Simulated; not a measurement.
# S8Si4O4, r2SCAN: a self-consistent calculation at fixed positions

Program: an electronic-structure code (development build), plane waves with its own PAW datasets. The cell is a known structure type with other elements put in, at an estimated volume. It was generated, and needn't be a real material.

## Input

Lengths are in Å, energies in eV and positions fractional. Keys for the starting density, mixing and convergence are left out.

```yaml
crystal:
  lattice:
    - [5.704176, 0.0, 0.0]
    - [2.296031, 7.362668, 0.0]
    - [1.192489, 1.401089, 7.55645]
  atoms:
    - { symbol: S, position: [0.43066, 0.71593, 0.10029] }
    - { symbol: S, position: [0.56934, 0.28407, 0.89971] }
    - { symbol: S, position: [0.87425, 0.87701, 0.2133] }
    - { symbol: S, position: [0.12575, 0.12299, 0.7867] }
    - { symbol: Si, position: [0.10898, 0.68544, 0.10997] }
    - { symbol: Si, position: [0.89102, 0.31456, 0.89003] }
    - { symbol: S, position: [0.28644, 0.11746, 0.32896] }
    - { symbol: S, position: [0.71356, 0.88254, 0.67104] }
    - { symbol: S, position: [0.74308, 0.33492, 0.42029] }
    - { symbol: S, position: [0.25692, 0.66508, 0.57971] }
    - { symbol: Si, position: [0.02172, 0.32315, 0.24929] }
    - { symbol: Si, position: [0.97828, 0.67685, 0.75071] }
    - { symbol: O, position: [0.1017, 0.499, 0.2232] }
    - { symbol: O, position: [0.8983, 0.501, 0.7768] }
    - { symbol: O, position: [0.0475, 0.6963, 0.9248] }
    - { symbol: O, position: [0.9525, 0.3037, 0.0752] }
kpoints:
  mp_grid: { grid: [4, 3, 3], shift: [0.5, 0.5, 0.5] }
magnetization:
  spin_polarized: false
scf:
  occupations: { method: fermi_dirac }
  lower_state_search: "off"
hamiltonian:
  pseudopotentials: { kind: paw }
  xc: r2scan
basis:
  ecutwfc: 500
```

## Result

- Free energy: -12072.6049 eV per cell, -754.5378 eV per atom (its zero depends on the PAW datasets)
- Energy extrapolated to zero smearing: -12072.3183 eV per cell
- Valence electrons: 88
- k-points at the start of the run: 18
- Spin: not polarised

Electrons near each atom are the smooth valence density's integral over a sphere (radii in Å: S 1.32, Si 1.40, O 0.95). The spheres may overlap, only waves up to 11 Å⁻¹ are summed, and the values aren't ionic charges.

| Atom | Electrons |
|---|---|
| S 1 | 5.34 |
| S 2 | 5.34 |
| S 3 | 5.33 |
| S 4 | 5.33 |
| Si 5 | 7.55 |
| Si 6 | 7.55 |
| S 7 | 5.32 |
| S 8 | 5.32 |
| S 9 | 5.32 |
| S 10 | 5.32 |
| Si 11 | 7.58 |
| Si 12 | 7.58 |
| O 13 | 6.16 |
| O 14 | 6.16 |
| O 15 | 6.17 |
| O 16 | 6.17 |

Long-wave Fourier components of the smooth valence density, as its integral over the cell times exp(-iG·r), in electrons:

| h k l | d, Å | Re | Im |
|---|---|---|---|
| 0 0 1 | 7.556 | 13.7 | 0.00 |
| 0 1 0 | 7.239 | -12.8 | 0.00 |
| 0 1 1 | 5.780 | -10.1 | 0.00 |
| 1 0 0 | 5.421 | 24.2 | 0.00 |
| 1 1 0 | 5.054 | -4.48 | 0.00 |
| 0 1 -1 | 4.808 | -1.53 | 0.00 |
| 1 1 1 | 4.696 | -1.27 | 0.00 |
| 1 0 1 | 4.617 | 2.82 | 0.00 |
| 1 0 -1 | 4.219 | 15.7 | 0.00 |
| 1 -1 0 | 3.861 | -15.2 | 0.00 |
| 1 1 -1 | 3.836 | 0.98 | 0.00 |
| 0 0 2 | 3.778 | -10.6 | 0.00 |
| 0 1 2 | 3.632 | 11.7 | 0.00 |
| 0 2 0 | 3.620 | -10.6 | 0.00 |

This state isn't known to be the ground state.
